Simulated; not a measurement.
# Ni10Yb2, r2SCAN: a self-consistent calculation at fixed positions

Program: an electronic-structure code (development build), plane waves with its own PAW datasets. The cell is a slab in vacuum. It was generated, and needn't be a real material.

## Input

Lengths are in Å, energies in eV and positions fractional. Keys for the starting density, mixing and convergence are left out.

```yaml
crystal:
  lattice:
    - [4.696675, 0.0, 0.0]
    - [-2.159252, 4.12529, 0.0]
    - [0.0, 0.0, 22.82150153]
  atoms:
    - { symbol: Ni, position: [0.574291, 0.002096, 0.37879428] }
    - { symbol: Ni, position: [0.503652, 0.996186, 0.53012636] }
    - { symbol: Ni, position: [0.529584, 0.473313, 0.37245577] }
    - { symbol: Ni, position: [0.552159, 0.461395, 0.53783049] }
    - { symbol: Ni, position: [0.037124, 0.551254, 0.37429398] }
    - { symbol: Ni, position: [0.025563, 0.514369, 0.54266423] }
    - { symbol: Yb, position: [0.994846, 0.971034, 0.45618465] }
    - { symbol: Yb, position: [0.033462, 0.029697, 0.62638534] }
    - { symbol: Ni, position: [0.294165, 0.622777, 0.44702161] }
    - { symbol: Ni, position: [0.325481, 0.630651, 0.62754423] }
    - { symbol: Ni, position: [0.706394, 0.313992, 0.45354665] }
    - { symbol: Ni, position: [0.656122, 0.252234, 0.61933487] }
kpoints:
  mp_grid: { grid: [4, 4, 1], shift: [0.5, 0.5, 0.0] }
magnetization:
  spin_polarized: false
scf:
  occupations: { method: fermi_dirac }
  lower_state_search: standard
hamiltonian:
  pseudopotentials: { kind: paw }
  xc: r2scan
efield:
  axis: 3
  dipole_correction: true
basis:
  ecutwfc: 500
```

## Result

- Free energy: -86058.6550 eV per cell, -7171.5546 eV per atom (its zero depends on the PAW datasets)
- Energy extrapolated to zero smearing: -86058.2285 eV per cell
- Valence electrons: 228
- k-points at the start of the run: 8
- Spin: not polarised

Electrons near each atom are the smooth valence density's integral over a sphere (radii in Å: Ni 1.38, Yb 1.40). The spheres may overlap, only waves up to 11 Å⁻¹ are summed, and the values aren't ionic charges.

| Atom | Electrons |
|---|---|
| Ni 1 | 17.98 |
| Ni 2 | 18.27 |
| Ni 3 | 17.85 |
| Ni 4 | 18.34 |
| Ni 5 | 18.16 |
| Ni 6 | 18.16 |
| Yb 7 | 22.30 |
| Yb 8 | 22.24 |
| Ni 9 | 18.41 |
| Ni 10 | 17.66 |
| Ni 11 | 18.47 |
| Ni 12 | 17.90 |

Long-wave Fourier components of the smooth valence density, as its integral over the cell times exp(-iG·r), in electrons:

| h k l | d, Å | Re | Im |
|---|---|---|---|
| 0 0 1 | 22.822 | -189 | -1.05 |
| 0 0 2 | 11.411 | 95.9 | 3.57 |
| 0 0 3 | 7.607 | 1.04 | -7.35 |
| 0 0 4 | 5.705 | -54.0 | 10.5 |
| 0 0 5 | 4.564 | 47.6 | -10.7 |
| 1 0 0 | 4.161 | -14.8 | 4.83 |
| 0 1 0 | 4.125 | -19.4 | -7.52 |
| 1 0 1 | 4.094 | 19.4 | 1.98 |
| 1 0 -1 | 4.094 | 4.86 | -12.2 |
| 0 1 1 | 4.059 | 23.4 | 18.1 |
| 0 1 -1 | 4.059 | 8.99 | -5.29 |
| 1 -1 0 | 4.000 | -31.6 | -0.09 |
| 1 -1 1 | 3.940 | 25.7 | 9.66 |
| 1 -1 -1 | 3.940 | 29.4 | -5.90 |

This state isn't known to be the ground state.
